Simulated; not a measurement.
# NiSbHo, a composed functional: a self-consistent calculation at fixed positions

Program: an electronic-structure code (development build), plane waves with its own PAW datasets. The cell matches entry 1537832 of the Crystallography Open Database, at 0.988 times its volume per atom.

## Input

Lengths are in Å, energies in eV and positions fractional. Keys for the starting density, mixing and convergence are left out.

```yaml
crystal:
  lattice:
    - [0.0, 3.13189801, 3.13189801]
    - [3.13189801, 0.0, 3.13189801]
    - [3.13189801, 3.13189801, 0.0]
  atoms:
    - { symbol: Ni, position: [0.25, 0.25, 0.25], spin: 2.0 }
    - { symbol: Sb, position: [0.0, 0.0, 0.0], spin: 0.0 }
    - { symbol: Ho, position: [0.5, 0.5, 0.5], spin: -4.0 }
kpoints:
  mp_grid: { grid: [3, 3, 3], shift: [0, 0, 0] }
magnetization:
  spin_polarized: true
scf:
  occupations: { method: fermi_dirac, width: 0.0953 }
hamiltonian:
  pseudopotentials: { kind: paw }
  xc:
    exchange: pbe
    correlation: pbe
    exx: { coeff: 0.4, omega: 0.159 }
basis:
  ecutwfc: 420
```

## Result

The hybrid ran on the mesh above. Its free energy and density were then corrected to a 5×5×5 mesh, by adding the change that a PBE run showed between the two meshes.

- Free energy: -23651.9790 eV per cell, -7883.9930 eV per atom (its zero depends on the PAW datasets)
- Valence electrons: 54
- Spin: collinear
- Total spin moment of the cell: about -4.1 μB

Electrons near each atom are the smooth valence density's integral over a sphere (radii in Å: Ni 1.38, Sb 1.40, Ho 1.40). The spheres may overlap, only waves up to 11 Å⁻¹ are summed, and the values aren't ionic charges. The spin moments are the program's own, from other spheres that don't overlap.

| Atom | Electrons | Spin moment, μB |
|---|---|---|
| Ni 1 | 18.00 | 0.08 |
| Sb 2 | 13.34 | 0.03 |
| Ho 3 | 18.86 | -4.05 |

Long-wave Fourier components of the smooth valence density, as its integral over the cell times exp(-iG·r), in electrons:

| h k l | d, Å | Re | Im |
|---|---|---|---|
| 0 0 1 | 3.616 | -4.76 | -14.9 |
| 0 1 0 | 3.616 | -4.76 | -14.9 |
| 1 0 0 | 3.616 | -4.76 | -14.9 |
| 1 1 1 | 3.616 | -4.76 | 14.9 |
| 0 1 1 | 3.132 | 8.95 | 0.00 |
| 1 0 1 | 3.132 | 8.95 | 0.00 |
| 1 1 0 | 3.132 | 8.95 | 0.00 |
| 0 1 -1 | 2.215 | 28.3 | 0.00 |
| 1 0 -1 | 2.215 | 28.3 | 0.00 |
| 1 1 2 | 2.215 | 28.3 | 0.00 |
| 1 2 1 | 2.215 | 28.3 | 0.00 |
| 1 -1 0 | 2.215 | 28.3 | 0.00 |
| 2 1 1 | 2.215 | 28.3 | 0.00 |
| 0 1 2 | 1.889 | -3.20 | 9.96 |

This state isn't known to be the ground state. An open f shell has many self-consistent states, and a run often ends in a higher one.
